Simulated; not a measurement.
# HgAg2Gd4, a composed functional: a self-consistent calculation at fixed positions

Program: an electronic-structure code (development build), plane waves with its own PAW datasets. The cell is a known structure type with other elements put in, at an estimated volume. It was generated, and needn't be a real material.

## Input

Lengths are in Å, energies in eV and positions fractional. Keys for the starting density, mixing and convergence are left out.

```yaml
crystal:
  lattice:
    - [0.0, 5.828858, 0.0]
    - [5.828858, 0.0, 0.0]
    - [2.914429, 2.914429, -5.828396]
  atoms:
    - { symbol: Hg, position: [0.0, 0.0, 0.0] }
    - { symbol: Ag, position: [0.5, 0.5, 0.0] }
    - { symbol: Gd, position: [0.37, 0.39, 0.74] }
    - { symbol: Gd, position: [0.61, 0.11, 0.26] }
    - { symbol: Gd, position: [0.89, 0.87, 0.74] }
    - { symbol: Gd, position: [0.13, 0.63, 0.26] }
    - { symbol: Ag, position: [0.75, 0.25, 0.5] }
kpoints:
  mp_grid: { grid: [4, 4, 3], shift: [0.5, 0.5, 0.0] }
magnetization:
  spin_polarized: false
scf:
  occupations: { method: fermi_dirac, width: 0.126 }
  lower_state_search: "off"
hamiltonian:
  pseudopotentials: { kind: paw }
  xc: { exchange: { rpbe: 0.54, rpw86: 0.46 }, correlation: pbe }
basis:
  ecutwfc: 420
```

## Result

- Free energy: -66525.5318 eV per cell, -9503.6474 eV per atom (its zero depends on the PAW datasets)
- Energy extrapolated to zero smearing: -66523.2838 eV per cell
- Valence electrons: 130
- k-points at the start of the run: 24
- Spin: not polarised

Electrons near each atom are the smooth valence density's integral over a sphere (radii in Å: Hg 1.40, Ag 1.40, Gd 1.40). The spheres may overlap, only waves up to 11 Å⁻¹ are summed, and the values aren't ionic charges.

| Atom | Electrons |
|---|---|
| Hg 1 | 19.11 |
| Ag 2 | 18.50 |
| Gd 3 | 16.11 |
| Gd 4 | 16.11 |
| Gd 5 | 16.11 |
| Gd 6 | 16.11 |
| Ag 7 | 18.50 |

Long-wave Fourier components of the smooth valence density, as its integral over the cell times exp(-iG·r), in electrons:

| h k l | d, Å | Re | Im |
|---|---|---|---|
| 0 0 1 | 5.828 | 13.8 | 0.00 |
| 0 1 0 | 5.213 | 0.49 | -13.9 |
| 0 1 1 | 5.213 | 0.49 | 13.9 |
| 1 0 0 | 5.213 | 0.49 | 13.9 |
| 1 0 1 | 5.213 | 0.49 | -13.9 |
| 1 1 1 | 4.122 | 15.2 | 0.00 |
| 1 -1 0 | 4.122 | 15.2 | 0.00 |
| 1 1 0 | 3.365 | 40.9 | 45.7 |
| 1 1 2 | 3.365 | 40.9 | -45.7 |
| 1 -1 1 | 3.365 | 40.9 | 45.7 |
| 1 -1 -1 | 3.365 | 40.9 | -45.7 |
| 0 1 2 | 3.233 | -0.07 | -15.1 |
| 0 1 -1 | 3.233 | -0.07 | 15.1 |
| 1 0 2 | 3.233 | -0.07 | 15.1 |

This state isn't known to be the ground state.
